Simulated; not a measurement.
# F3V, r2SCAN with spin-orbit coupling: a self-consistent calculation at fixed positions

Program: an electronic-structure code (development build), plane waves with its own PAW datasets. The cell is a known structure type with other elements put in, at an estimated volume. It was generated, and needn't be a real material.

## Input

Lengths are in Å, energies in eV and positions fractional. Keys for the starting density, mixing and convergence are left out.

```yaml
crystal:
  lattice:
    - [3.875329, 0.0, 0.0]
    - [0.0, 3.875329, 0.0]
    - [0.0, 0.0, 3.875329]
  atoms:
    - { symbol: F, position: [0.5, 0.0, 0.0] }
    - { symbol: F, position: [0.0, 0.5, 0.0] }
    - { symbol: F, position: [0.0, 0.0, 0.5] }
    - { symbol: V, position: [0.0, 0.0, 0.0], spin: 2, spin_axis: [0.0, 0.0, 1.0] }
kpoints:
  mp_grid: { grid: [5, 5, 5], shift: [0.5, 0.5, 0.5] }
magnetization:
  noncollinear: true
  spin_orbit: true
scf:
  occupations: { method: fermi_dirac }
hamiltonian:
  pseudopotentials: { kind: paw_fr }
  xc: r2scan
basis:
  ecutwfc: 500
```

## Result

- Free energy: -5349.6451 eV per cell, -1337.4113 eV per atom (its zero depends on the PAW datasets)
- Energy extrapolated to zero smearing: -5349.5998 eV per cell
- Valence electrons: 34
- k-points at the start of the run: 18
- Spin: spinor wavefunctions
- Total spin moment of the cell: about (0.0, 0.0, 2.0) μB

Electrons near each atom are the smooth valence density's integral over a sphere (radii in Å: F 0.96, V 1.40). The spheres may overlap, only waves up to 11 Å⁻¹ are summed, and the values aren't ionic charges. The spin moments are the program's own, under a smooth weight round each atom that overlaps its neighbours', so an atom can show some of a neighbour's spin and they needn't add up to the total.

| Atom | Electrons | Spin moment (x, y, z), μB |
|---|---|---|
| F 1 | 6.78 | 0.00, 0.00, 0.21 |
| F 2 | 6.78 | 0.00, 0.00, 0.21 |
| F 3 | 6.78 | 0.00, 0.00, 0.21 |
| V 4 | 12.82 | 0.00, 0.00, 1.73 |

Long-wave Fourier components of the smooth valence density, as the integral over the cell of the density times exp(-iG·r), in electrons:

| h k l | d, Å | Re | Im |
|---|---|---|---|
| 0 0 1 | 3.875 | 15.5 | 0.00 |
| 0 1 0 | 3.875 | 15.5 | 0.00 |
| 1 0 0 | 3.875 | 15.5 | 0.00 |
| 0 1 1 | 2.740 | 2.43 | 0.00 |
| 0 1 -1 | 2.740 | 2.43 | 0.00 |
| 1 0 1 | 2.740 | 2.43 | 0.00 |
| 1 0 -1 | 2.740 | 2.43 | 0.00 |
| 1 1 0 | 2.740 | 2.43 | 0.00 |
| 1 -1 0 | 2.740 | 2.43 | 0.00 |
| 1 1 1 | 2.237 | -6.94 | 0.00 |
| 1 1 -1 | 2.237 | -6.94 | 0.00 |
| 1 -1 1 | 2.237 | -6.94 | 0.00 |
| 1 -1 -1 | 2.237 | -6.94 | 0.00 |
| 0 0 2 | 1.938 | 17.2 | 0.00 |

This state isn't known to be the ground state.
